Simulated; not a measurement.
# Si4Co12Y12, PBEsol: a self-consistent calculation at fixed positions

Program: an electronic-structure code (development build), plane waves with its own PAW datasets. The cell is a slab in vacuum. It was generated, and needn't be a real material.

## Input

Lengths are in Å, energies in eV and positions fractional. Keys for the starting density, mixing and convergence are left out.

```yaml
crystal:
  lattice:
    - [3.980894, 0.0, 0.0]
    - [-0.01366, -13.262144, 0.0]
    - [0.0, 0.0, 25.94267177]
  atoms:
    - { symbol: Si, position: [0.375459, 0.001306, 0.45636429] }
    - { symbol: Si, position: [0.89794, 0.021579, 0.64266506] }
    - { symbol: Si, position: [0.334675, 0.513582, 0.43716294] }
    - { symbol: Si, position: [0.923654, 0.496545, 0.65146657] }
    - { symbol: Co, position: [0.853341, 0.756106, 0.37924772] }
    - { symbol: Co, position: [0.411192, 0.745362, 0.57438939] }
    - { symbol: Co, position: [0.36307, 0.266198, 0.34014471] }
    - { symbol: Co, position: [0.949352, 0.237325, 0.51484432] }
    - { symbol: "Y", position: [0.358692, 0.760424, 0.45746792] }
    - { symbol: "Y", position: [0.957368, 0.728407, 0.6425209] }
    - { symbol: "Y", position: [0.477321, 0.250496, 0.44831114] }
    - { symbol: "Y", position: [0.921161, 0.263218, 0.63793385] }
    - { symbol: Co, position: [0.856509, 0.902208, 0.41688237] }
    - { symbol: Co, position: [0.402071, 0.929915, 0.61941784] }
    - { symbol: Co, position: [0.922621, 0.408059, 0.48504303] }
    - { symbol: Co, position: [0.400391, 0.408276, 0.67091842] }
    - { symbol: Co, position: [0.922139, 0.093854, 0.47949729] }
    - { symbol: Co, position: [0.427235, 0.087284, 0.67235449] }
    - { symbol: Co, position: [0.856825, 0.594853, 0.42022951] }
    - { symbol: Co, position: [0.444953, 0.599014, 0.60830587] }
    - { symbol: "Y", position: [0.373903, 0.88692, 0.33962558] }
    - { symbol: "Y", position: [0.831639, 0.900158, 0.53734003] }
    - { symbol: "Y", position: [0.887717, 0.409583, 0.37945962] }
    - { symbol: "Y", position: [0.410236, 0.381302, 0.56092284] }
    - { symbol: "Y", position: [0.878903, 0.118906, 0.36847842] }
    - { symbol: "Y", position: [0.437688, 0.098887, 0.55754734] }
    - { symbol: "Y", position: [0.367875, 0.584659, 0.32764551] }
    - { symbol: "Y", position: [0.893982, 0.605815, 0.53729434] }
kpoints:
  mp_grid: { grid: [5, 2, 1], shift: [0.0, 0.5, 0.0] }
magnetization:
  spin_polarized: false
scf:
  occupations: { method: fermi_dirac }
  lower_state_search: "off"
hamiltonian:
  pseudopotentials: { kind: paw }
  xc: pbesol
efield:
  axis: 3
  dipole_correction: true
basis:
  ecutwfc: 420
```

## Result

- Free energy: -109139.9776 eV per cell, -3897.8563 eV per atom (its zero depends on the PAW datasets)
- Energy extrapolated to zero smearing: -109139.4477 eV per cell
- Valence electrons: 352
- k-points at the start of the run: 5
- Spin: not polarised

Electrons near each atom are the smooth valence density's integral over a sphere (radii in Å: Si 1.40, Co 1.39, Y 1.40). The spheres may overlap, only waves up to 11 Å⁻¹ are summed, and the values aren't ionic charges.

| Atom | Electrons |
|---|---|
| Si 1 | 3.40 |
| Si 2 | 3.49 |
| Si 3 | 3.50 |
| Si 4 | 3.27 |
| Co 5 | 16.74 |
| Co 6 | 16.95 |
| Co 7 | 16.32 |
| Co 8 | 16.99 |
| Y 9 | 8.91 |
| Y 10 | 8.97 |
| Y 11 | 9.07 |
| Y 12 | 8.86 |
| Co 13 | 16.80 |
| Co 14 | 16.66 |
| Co 15 | 16.68 |
| Co 16 | 16.52 |
| Co 17 | 17.08 |
| Co 18 | 16.55 |
| Co 19 | 16.86 |
| Co 20 | 16.91 |
| Y 21 | 8.84 |
| Y 22 | 8.96 |
| Y 23 | 9.07 |
| Y 24 | 8.95 |
| Y 25 | 8.84 |
| Y 26 | 9.01 |
| Y 27 | 8.77 |
| Y 28 | 8.99 |

Long-wave Fourier components of the smooth valence density, as its integral over the cell times exp(-iG·r), in electrons:

| h k l | d, Å | Re | Im |
|---|---|---|---|
| 0 0 1 | 25.943 | -272 | 7.82 |
| 0 1 0 | 13.262 | -1.55 | -2.00 |
| 0 0 2 | 12.971 | 97.1 | -5.70 |
| 0 1 1 | 11.809 | 6.63 | 1.36 |
| 0 1 -1 | 11.809 | -6.30 | -3.68 |
| 0 1 2 | 9.273 | -0.44 | 0.73 |
| 0 1 -2 | 9.273 | 4.76 | 4.04 |
| 0 0 3 | 8.648 | 44.1 | -5.49 |
| 0 1 3 | 7.244 | -10.7 | 10.7 |
| 0 1 -3 | 7.244 | 5.54 | 14.2 |
| 0 2 0 | 6.631 | -15.0 | -1.70 |
| 0 0 4 | 6.486 | -73.4 | 14.7 |
| 0 2 1 | 6.425 | 20.1 | 22.2 |
| 0 2 -1 | 6.425 | 8.85 | -17.4 |

This state isn't known to be the ground state.
